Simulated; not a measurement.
# AgCl, a composed functional: a self-consistent calculation at fixed positions

Program: an electronic-structure code (development build), plane waves with its own PAW datasets. The system is an isolated atom, molecule or cluster in a periodic box.

## Input

Lengths are in Å, energies in eV and positions fractional. Keys for the starting density, mixing and convergence are left out.

```yaml
crystal:
  lattice:
    - [12.145695, 0.0, 0.0]
    - [0.0, 11.214478, 0.0]
    - [0.0, 0.0, 12.367796]
  atoms:
    - { symbol: Ag, position: [0.592358, 0.795752, 0.494031] }
    - { symbol: Cl, position: [0.577151, 0.911357, 0.296732] }
kpoints:
  mp_grid: { grid: [1, 1, 1], shift: [0.0, 0.0, 0.0] }
magnetization:
  spin_polarized: false
scf:
  occupations: { method: fermi_dirac }
  lower_state_search: "off"
hamiltonian:
  pseudopotentials: { kind: paw }
  xc: { exchange: r2scan, correlation: pbesol }
basis:
  ecutwfc: 500
```

## Result

- Free energy: -8697.3895 eV per cell, -4348.6948 eV per atom (its zero depends on the PAW datasets)
- Energy extrapolated to zero smearing: -8697.3894 eV per cell
- Valence electrons: 26
- k-points at the start of the run: 1
- Spin: not polarised

Electrons near each atom are the smooth valence density's integral over a sphere (radii in Å: Ag 1.40, Cl 1.28). The spheres may overlap, only waves up to 11 Å⁻¹ are summed, and the values aren't ionic charges.

| Atom | Electrons |
|---|---|
| Ag 1 | 17.70 |
| Cl 2 | 6.11 |

Long-wave Fourier components of the smooth valence density, as its integral over the cell times exp(-iG·r), in electrons:

| h k l | d, Å | Re | Im |
|---|---|---|---|
| 0 0 1 | 12.368 | -20.1 | -7.63 |
| 1 0 0 | 12.146 | -21.4 | 13.2 |
| 0 1 0 | 11.214 | 11.1 | 21.0 |
| 1 0 1 | 8.666 | 19.9 | -4.17 |
| 1 0 -1 | 8.666 | 13.0 | -17.0 |
| 0 1 1 | 8.308 | -2.56 | -23.5 |
| 0 1 -1 | 8.308 | -10.8 | -12.1 |
| 1 1 0 | 8.239 | -20.1 | -11.8 |
| 1 -1 0 | 8.239 | 1.62 | 22.6 |
| 1 1 1 | 6.857 | 14.0 | 17.8 |
| 1 1 -1 | 6.857 | 15.9 | 4.46 |
| 1 -1 1 | 6.857 | 2.09 | -15.1 |
| 1 -1 -1 | 6.857 | -9.94 | -20.9 |
| 0 0 2 | 6.184 | 11.5 | 4.89 |

This state isn't known to be the ground state.
